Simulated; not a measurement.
# K, a composed functional: a self-consistent calculation at fixed positions

Program: an electronic-structure code (development build), plane waves with its own PAW datasets. The cell is a known structure type with other elements put in, at an estimated volume. It was generated, and needn't be a real material.

## Input

Lengths are in Å, energies in eV and positions fractional. Keys for the starting density, mixing and convergence are left out.

```yaml
crystal:
  lattice:
    - [-2.232066, 2.232066, 1.841383]
    - [2.232066, -2.232066, 1.841383]
    - [2.232066, 2.232066, -1.841383]
  atoms:
    - { symbol: K, position: [0.0, 0.0, 0.0] }
kpoints:
  mp_grid: { grid: [6, 6, 6], shift: [0.0, 0.0, 0.0] }
magnetization:
  spin_polarized: false
scf:
  occupations: { method: fermi_dirac }
  lower_state_search: "off"
hamiltonian:
  pseudopotentials: { kind: paw }
  xc:
    exchange: { pbe: { weight: 1.0, kappa: 0.993, mu: 0.1839 } }
    correlation: { pbe: { weight: 1.0, beta: 0.0614 } }
basis:
  ecutwfc: 420
```

## Result

- Free energy: -1530.1277 eV per cell, -1530.1277 eV per atom (its zero depends on the PAW datasets)
- Energy extrapolated to zero smearing: -1530.1080 eV per cell
- Valence electrons: 9
- k-points at the start of the run: 30
- Spin: not polarised

Electrons near each atom are the smooth valence density's integral over a sphere (radii in Å: K 1.40). The spheres may overlap, only waves up to 11 Å⁻¹ are summed, and the values aren't ionic charges.

| Atom | Electrons |
|---|---|
| K 1 | 7.89 |

Long-wave Fourier components of the smooth valence density, as its integral over the cell times exp(-iG·r), in electrons:

| h k l | d, Å | Re | Im |
|---|---|---|---|
| 0 0 1 | 3.157 | 5.20 | 0.00 |
| 1 -1 0 | 3.157 | 5.20 | 0.00 |
| 0 1 0 | 2.841 | 4.76 | 0.00 |
| 0 1 -1 | 2.841 | 4.76 | 0.00 |
| 1 0 0 | 2.841 | 4.76 | 0.00 |
| 1 0 -1 | 2.841 | 4.76 | 0.00 |
| 1 -1 1 | 2.232 | 3.57 | 0.00 |
| 1 -1 -1 | 2.232 | 3.57 | 0.00 |
| 1 1 -1 | 1.841 | 2.48 | 0.00 |
| 0 1 1 | 1.755 | 2.22 | 0.00 |
| 0 1 -2 | 1.755 | 2.22 | 0.00 |
| 1 0 1 | 1.755 | 2.22 | 0.00 |
| 1 0 -2 | 1.755 | 2.22 | 0.00 |
| 1 -2 0 | 1.755 | 2.22 | 0.00 |

This state isn't known to be the ground state.
